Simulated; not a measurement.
# V4H2, a composed functional: a self-consistent calculation at fixed positions

Program: an electronic-structure code (development build), plane waves with its own PAW datasets. The cell is strained, with displaced atoms. It was generated, and needn't be a real material.

## Input

Lengths are in Å, energies in eV and positions fractional. Keys for the starting density, mixing and convergence are left out.

```yaml
crystal:
  lattice:
    - [2.249737, 4.477372, -0.044857]
    - [2.238925, -1.4871, 0.039135]
    - [-1.85074, -1.432219, -4.485208]
  atoms:
    - { symbol: V, position: [0.002891, 0.98734, 0.003948] }
    - { symbol: V, position: [0.508803, 0.490563, 0.010473] }
    - { symbol: V, position: [0.500102, 0.990309, 0.489719] }
    - { symbol: V, position: [0.013468, 0.511417, 0.507322] }
    - { symbol: H, position: [0.757558, 0.469795, 0.74123] }
    - { symbol: H, position: [0.245213, 0.951689, 0.74684] }
kpoints:
  mp_grid: { grid: [4, 7, 4], shift: [0.5, 0.5, 0.5] }
magnetization:
  spin_polarized: false
scf:
  occupations: { method: fermi_dirac }
  lower_state_search: "off"
hamiltonian:
  pseudopotentials: { kind: paw }
  xc: { exchange: { b88: 0.64, rpbe: 0.36 }, correlation: vwn5 }
basis:
  ecutwfc: 420
```

## Result

- Free energy: -11801.0309 eV per cell, -1966.8385 eV per atom (its zero depends on the PAW datasets)
- Energy extrapolated to zero smearing: -11800.9580 eV per cell
- Valence electrons: 54
- k-points at the start of the run: 56
- Spin: not polarised

Electrons near each atom are the smooth valence density's integral over a sphere (radii in Å: V 1.40, H 0.66). The spheres may overlap, only waves up to 11 Å⁻¹ are summed, and the values aren't ionic charges.

| Atom | Electrons |
|---|---|
| V 1 | 12.46 |
| V 2 | 12.42 |
| V 3 | 12.49 |
| V 4 | 12.61 |
| H 5 | 0.82 |
| H 6 | 0.85 |

Long-wave Fourier components of the smooth valence density, as its integral over the cell times exp(-iG·r), in electrons:

| h k l | d, Å | Re | Im |
|---|---|---|---|
| 0 0 1 | 4.490 | -0.07 | 0.41 |
| 1 0 0 | 4.473 | 0.05 | -0.50 |
| 1 0 -1 | 4.225 | -0.02 | -0.40 |
| 1 0 1 | 2.643 | 0.10 | 2.13 |
| 0 1 0 | 2.596 | -0.02 | 1.24 |
| 0 1 -1 | 2.514 | 0.12 | -0.29 |
| 1 0 -2 | 2.490 | 0.00 | 0.68 |
| 2 0 -1 | 2.482 | 0.11 | 2.13 |
| 1 -1 0 | 2.479 | -0.39 | -2.14 |
| 0 0 2 | 2.245 | 24.7 | -1.04 |
| 2 0 0 | 2.237 | 24.6 | -2.05 |
| 1 1 -1 | 2.235 | 24.6 | 0.03 |
| 1 -1 -1 | 2.189 | 24.1 | -1.02 |
| 1 -1 1 | 2.151 | 25.7 | -2.44 |

This state isn't known to be the ground state.
